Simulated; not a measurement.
# Ba3Mn3O9, LDA: a self-consistent calculation at fixed positions

Program: an electronic-structure code (development build), plane waves with its own PAW datasets. The cell is a slab in vacuum. It was generated, and needn't be a real material.

## Input

Lengths are in Å, energies in eV and positions fractional. Keys for the starting density, mixing and convergence are left out.

```yaml
crystal:
  lattice:
    - [8.497145, 0.0, 0.0]
    - [-2.248974, 5.183451, 0.0]
    - [0.0, 0.0, 21.27476392]
  atoms:
    - { symbol: Ba, position: [0.907599, 0.240586, 0.51351428] }
    - { symbol: Ba, position: [0.517171, 0.559402, 0.56316851] }
    - { symbol: Ba, position: [0.284431, 0.930713, 0.46420122] }
    - { symbol: Mn, position: [0.485425, 0.528053, 0.40188115] }
    - { symbol: Mn, position: [0.971793, 0.785951, 0.6004656] }
    - { symbol: Mn, position: [0.820105, 0.687121, 0.42684877] }
    - { symbol: O, position: [0.526764, 0.060704, 0.5726199] }
    - { symbol: O, position: [0.627702, 0.82065, 0.44753388] }
    - { symbol: O, position: [0.62174, 0.366781, 0.44743519] }
    - { symbol: O, position: [0.2704, 0.418405, 0.45337909] }
    - { symbol: O, position: [0.172061, 0.107375, 0.57728693] }
    - { symbol: O, position: [0.176272, 0.663616, 0.57997847] }
    - { symbol: O, position: [0.993655, 0.526685, 0.3995344] }
    - { symbol: O, position: [0.992545, 0.026517, 0.40043459] }
    - { symbol: O, position: [0.898294, 0.736993, 0.51014518] }
kpoints:
  mp_grid: { grid: [3, 4, 1], shift: [0.0, 0.5, 0.0] }
magnetization:
  spin_polarized: false
scf:
  occupations: { method: fermi_dirac }
  lower_state_search: "off"
hamiltonian:
  pseudopotentials: { kind: paw }
  xc: lda
efield:
  axis: 3
  dipole_correction: true
basis:
  ecutwfc: 420
```

## Result

- Free energy: -33847.1682 eV per cell, -2256.4779 eV per atom (its zero depends on the PAW datasets)
- Energy extrapolated to zero smearing: -33846.6696 eV per cell
- Valence electrons: 129
- k-points at the start of the run: 6
- Spin: not polarised

Electrons near each atom are the smooth valence density's integral over a sphere (radii in Å: Ba 1.40, Mn 1.40, O 0.95). The spheres may overlap, only waves up to 11 Å⁻¹ are summed, and the values aren't ionic charges.

| Atom | Electrons |
|---|---|
| Ba 1 | 7.32 |
| Ba 2 | 7.30 |
| Ba 3 | 7.31 |
| Mn 4 | 14.63 |
| Mn 5 | 14.26 |
| Mn 6 | 14.94 |
| O 7 | 5.35 |
| O 8 | 5.51 |
| O 9 | 5.50 |
| O 10 | 5.42 |
| O 11 | 5.38 |
| O 12 | 5.34 |
| O 13 | 5.33 |
| O 14 | 5.35 |
| O 15 | 5.56 |

Long-wave Fourier components of the smooth valence density, as its integral over the cell times exp(-iG·r), in electrons:

| h k l | d, Å | Re | Im |
|---|---|---|---|
| 0 0 1 | 21.275 | -114 | -7.97 |
| 0 0 2 | 10.637 | 75.1 | 13.7 |
| 1 0 0 | 7.795 | 9.86 | 8.01 |
| 1 0 1 | 7.319 | -1.15 | -0.17 |
| 1 0 -1 | 7.319 | -14.5 | -14.7 |
| 0 0 3 | 7.092 | -25.7 | -15.9 |
| 1 0 2 | 6.288 | -8.77 | -5.95 |
| 1 0 -2 | 6.288 | 14.5 | 17.7 |
| 1 -1 0 | 5.425 | 27.1 | -19.3 |
| 0 0 4 | 5.319 | -18.1 | 14.7 |
| 1 -1 1 | 5.257 | -17.7 | 7.39 |
| 1 -1 -1 | 5.257 | -28.2 | 25.5 |
| 1 0 3 | 5.246 | 16.0 | 8.41 |
| 1 0 -3 | 5.246 | -11.3 | -16.0 |

This state isn't known to be the ground state.
